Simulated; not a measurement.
# TbSi2Co2, a composed functional: a self-consistent calculation at fixed positions

Program: an electronic-structure code (development build), plane waves with its own PAW datasets. The cell is a known structure type with other elements put in, at an estimated volume. It was generated, and needn't be a real material.

## Input

Lengths are in Å, energies in eV and positions fractional. Keys for the starting density, mixing and convergence are left out.

```yaml
crystal:
  lattice:
    - [0.0, 3.941836, 0.0]
    - [3.941836, 0.0, 0.0]
    - [1.970918, 1.970918, -4.914306]
  atoms:
    - { symbol: Tb, position: [0.0, 0.0, 0.0] }
    - { symbol: Si, position: [0.3648, 0.3648, 0.2704] }
    - { symbol: Si, position: [0.6352, 0.6352, 0.7296] }
    - { symbol: Co, position: [0.75, 0.25, 0.5] }
    - { symbol: Co, position: [0.25, 0.75, 0.5] }
kpoints:
  mp_grid: { grid: [5, 5, 4], shift: [0.5, 0.5, 0.5] }
magnetization:
  spin_polarized: false
scf:
  occupations: { method: fermi_dirac }
  lower_state_search: "off"
hamiltonian:
  pseudopotentials: { kind: paw }
  xc: { exchange: { rpbe: 0.47, rpw86: 0.53 }, correlation: lyp }
basis:
  ecutwfc: 420
```

## Result

- Free energy: -21547.0834 eV per cell, -4309.4167 eV per atom (its zero depends on the PAW datasets)
- Energy extrapolated to zero smearing: -21546.8015 eV per cell
- Valence electrons: 61
- k-points at the start of the run: 30
- Spin: not polarised

Electrons near each atom are the smooth valence density's integral over a sphere (radii in Å: Tb 1.40, Si 1.40, Co 1.39). The spheres may overlap, only waves up to 11 Å⁻¹ are summed, and the values aren't ionic charges.

| Atom | Electrons |
|---|---|
| Tb 1 | 16.92 |
| Si 2 | 3.82 |
| Si 3 | 3.82 |
| Co 4 | 17.10 |
| Co 5 | 17.10 |

Long-wave Fourier components of the smooth valence density, as its integral over the cell times exp(-iG·r), in electrons:

| h k l | d, Å | Re | Im |
|---|---|---|---|
| 0 0 1 | 4.914 | -15.5 | 0.00 |
| 0 1 0 | 3.659 | 11.0 | 0.00 |
| 0 1 1 | 3.659 | 11.0 | 0.00 |
| 1 0 0 | 3.659 | 11.0 | 0.00 |
| 1 0 1 | 3.659 | 11.0 | 0.00 |
| 1 1 1 | 2.787 | -11.6 | 0.00 |
| 1 -1 0 | 2.787 | -11.6 | 0.00 |
| 0 1 2 | 2.520 | 11.0 | 0.00 |
| 0 1 -1 | 2.520 | 11.0 | 0.00 |
| 1 0 2 | 2.520 | 11.0 | 0.00 |
| 1 0 -1 | 2.520 | 11.0 | 0.00 |
| 0 0 2 | 2.457 | 31.0 | 0.00 |
| 1 1 0 | 2.425 | 31.7 | 0.00 |
| 1 1 2 | 2.425 | 31.7 | 0.00 |

A later search on this cell and these settings reached a state 23 meV per atom lower, so the state above isn't the ground state.
